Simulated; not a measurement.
# KAsF6, r2SCAN: a self-consistent calculation at fixed positions

Program: an electronic-structure code (development build), plane waves with its own PAW datasets. The cell is strained, with displaced atoms. It was generated, and needn't be a real material. It carries a charge of +1 e.

## Input

Lengths are in Å, energies in eV and positions fractional. Keys for the starting density, mixing and convergence are left out.

```yaml
crystal:
  lattice:
    - [3.657936, 2.11056, 2.34505]
    - [-3.687941, 2.076769, 2.420077]
    - [-0.044266, -4.265434, 2.450883]
  atoms:
    - { symbol: K, position: [0.517009, 0.496436, 0.497026] }
    - { symbol: As, position: [0.008567, 0.03036, 0.999177] }
    - { symbol: F, position: [0.242167, 0.231538, 0.901554] }
    - { symbol: F, position: [0.907876, 0.27168, 0.238478] }
    - { symbol: F, position: [0.239498, 0.927584, 0.261592] }
    - { symbol: F, position: [0.717268, 0.803705, 0.06993] }
    - { symbol: F, position: [0.074519, 0.762331, 0.767951] }
    - { symbol: F, position: [0.767224, 0.086176, 0.732749] }
kpoints:
  mp_grid: { grid: [4, 4, 4], shift: [0.5, 0.0, 0.0] }
magnetization:
  spin_polarized: false
scf:
  occupations: { method: fermi_dirac }
  lower_state_search: "off"
hamiltonian:
  pseudopotentials: { kind: paw }
  xc: r2scan
total_charge: 1
basis:
  ecutwfc: 500
```

## Result

- Free energy: -11268.4869 eV per cell, -1408.5609 eV per atom (its zero depends on the PAW datasets)
- Energy extrapolated to zero smearing: -11268.3641 eV per cell
- Valence electrons: 65
- k-points at the start of the run: 32
- Spin: not polarised

Electrons near each atom are the smooth valence density's integral over a sphere (radii in Å: K 1.40, As 1.40, F 0.96). The spheres may overlap, only waves up to 11 Å⁻¹ are summed, and the values aren't ionic charges.

| Atom | Electrons |
|---|---|
| K 1 | 7.78 |
| As 2 | 18.34 |
| F 3 | 6.93 |
| F 4 | 6.71 |
| F 5 | 6.70 |
| F 6 | 6.67 |
| F 7 | 6.71 |
| F 8 | 6.74 |

Long-wave Fourier components of the smooth valence density, as the integral over the cell of the density times exp(-iG·r), in electrons:

| h k l | d, Å | Re | Im |
|---|---|---|---|
| 0 0 1 | 4.821 | 16.1 | 0.88 |
| 0 1 0 | 4.777 | 18.6 | -3.19 |
| 1 0 0 | 4.715 | 16.3 | 0.53 |
| 1 0 -1 | 3.685 | 16.6 | -2.48 |
| 1 -1 0 | 3.672 | 16.6 | 2.25 |
| 0 1 -1 | 3.657 | 18.1 | -2.02 |
| 0 1 1 | 3.179 | 16.2 | -0.51 |
| 1 0 1 | 3.125 | 15.2 | 0.32 |
| 1 1 0 | 3.109 | 15.2 | -3.68 |
| 1 -1 -1 | 2.950 | 12.4 | 1.32 |
| 1 -1 1 | 2.893 | 13.4 | 6.06 |
| 1 1 -1 | 2.886 | 12.5 | -2.09 |
| 0 0 2 | 2.411 | -1.60 | 1.16 |
| 1 1 1 | 2.405 | -19.1 | -1.59 |

This state isn't known to be the ground state.
